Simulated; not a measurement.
# Li4Ga4Se8, PBE: a self-consistent calculation at fixed positions

Program: an electronic-structure code (development build), plane waves with its own PAW datasets. The cell is a crystal's, with a point defect. It was generated, and needn't be a real material.

## Input

Lengths are in Å, energies in eV and positions fractional. Keys for the starting density, mixing and convergence are left out.

```yaml
crystal:
  lattice:
    - [6.821882, -0.002839, 0.003624]
    - [-0.003428, 8.244299, 0.001901]
    - [0.003468, 0.001507, 6.525729]
  atoms:
    - { symbol: Li, position: [0.438366, 0.144659, 0.127329] }
    - { symbol: Li, position: [0.601588, 0.877337, 0.64868] }
    - { symbol: Li, position: [0.113538, 0.627069, 0.635774] }
    - { symbol: Li, position: [0.925937, 0.322961, 0.110237] }
    - { symbol: Ga, position: [0.07864, 0.105984, 0.610259] }
    - { symbol: Se, position: [0.924103, 0.886554, 0.12714] }
    - { symbol: Ga, position: [0.437431, 0.633852, 0.115758] }
    - { symbol: Ga, position: [0.525863, 0.366191, 0.59506] }
    - { symbol: Se, position: [0.058501, 0.625392, 0.001481] }
    - { symbol: Se, position: [0.869285, 0.343645, 0.499217] }
    - { symbol: Ga, position: [0.426238, 0.068785, 0.532115] }
    - { symbol: Se, position: [0.588913, 0.838901, 0.984785] }
    - { symbol: Se, position: [0.050473, 0.086627, 0.976357] }
    - { symbol: Se, position: [0.956375, 0.893133, 0.467117] }
    - { symbol: Se, position: [0.475023, 0.614081, 0.476727] }
    - { symbol: Se, position: [0.523463, 0.375743, 0.019861] }
kpoints:
  mp_grid: { grid: [3, 3, 3], shift: [0.5, 0.0, 0.5] }
magnetization:
  spin_polarized: false
scf:
  occupations: { method: fermi_dirac }
  lower_state_search: "off"
hamiltonian:
  pseudopotentials: { kind: paw }
  xc: pbe
basis:
  ecutwfc: 420
```

## Result

- Free energy: -59706.1345 eV per cell, -3731.6334 eV per atom (its zero depends on the PAW datasets)
- Energy extrapolated to zero smearing: -59706.0603 eV per cell
- Valence electrons: 192
- k-points at the start of the run: 14
- Spin: not polarised

Electrons near each atom are the smooth valence density's integral over a sphere (radii in Å: Li 1.40, Ga 1.40, Se 1.40). The spheres may overlap, only waves up to 11 Å⁻¹ are summed, and the values aren't ionic charges.

| Atom | Electrons |
|---|---|
| Li 1 | 2.89 |
| Li 2 | 3.24 |
| Li 3 | 2.63 |
| Li 4 | 2.78 |
| Ga 5 | 12.43 |
| Se 6 | 15.45 |
| Ga 7 | 12.39 |
| Ga 8 | 12.18 |
| Se 9 | 15.02 |
| Se 10 | 15.04 |
| Ga 11 | 12.01 |
| Se 12 | 15.30 |
| Se 13 | 15.41 |
| Se 14 | 15.39 |
| Se 15 | 15.25 |
| Se 16 | 15.14 |

Long-wave Fourier components of the smooth valence density, as the integral over the cell of the density times exp(-iG·r), in electrons:

| h k l | d, Å | Re | Im |
|---|---|---|---|
| 0 1 0 | 8.244 | 7.73 | 8.14 |
| 1 0 0 | 6.822 | 0.05 | 5.69 |
| 0 0 1 | 6.526 | 3.50 | -4.63 |
| 1 -1 0 | 5.258 | 38.8 | 0.06 |
| 1 1 0 | 5.254 | 37.8 | -0.28 |
| 0 1 1 | 5.118 | 16.6 | 27.0 |
| 0 1 -1 | 5.116 | -20.4 | 19.1 |
| 1 0 1 | 4.718 | 9.49 | -4.55 |
| 1 0 -1 | 4.713 | -1.90 | -0.40 |
| 0 2 0 | 4.122 | 6.92 | 6.05 |
| 1 -1 1 | 4.095 | 11.3 | 5.09 |
| 1 1 1 | 4.095 | 1.66 | 8.81 |
| 1 -1 -1 | 4.093 | 1.03 | 16.3 |
| 1 1 -1 | 4.090 | -18.5 | 27.4 |

This state isn't known to be the ground state.
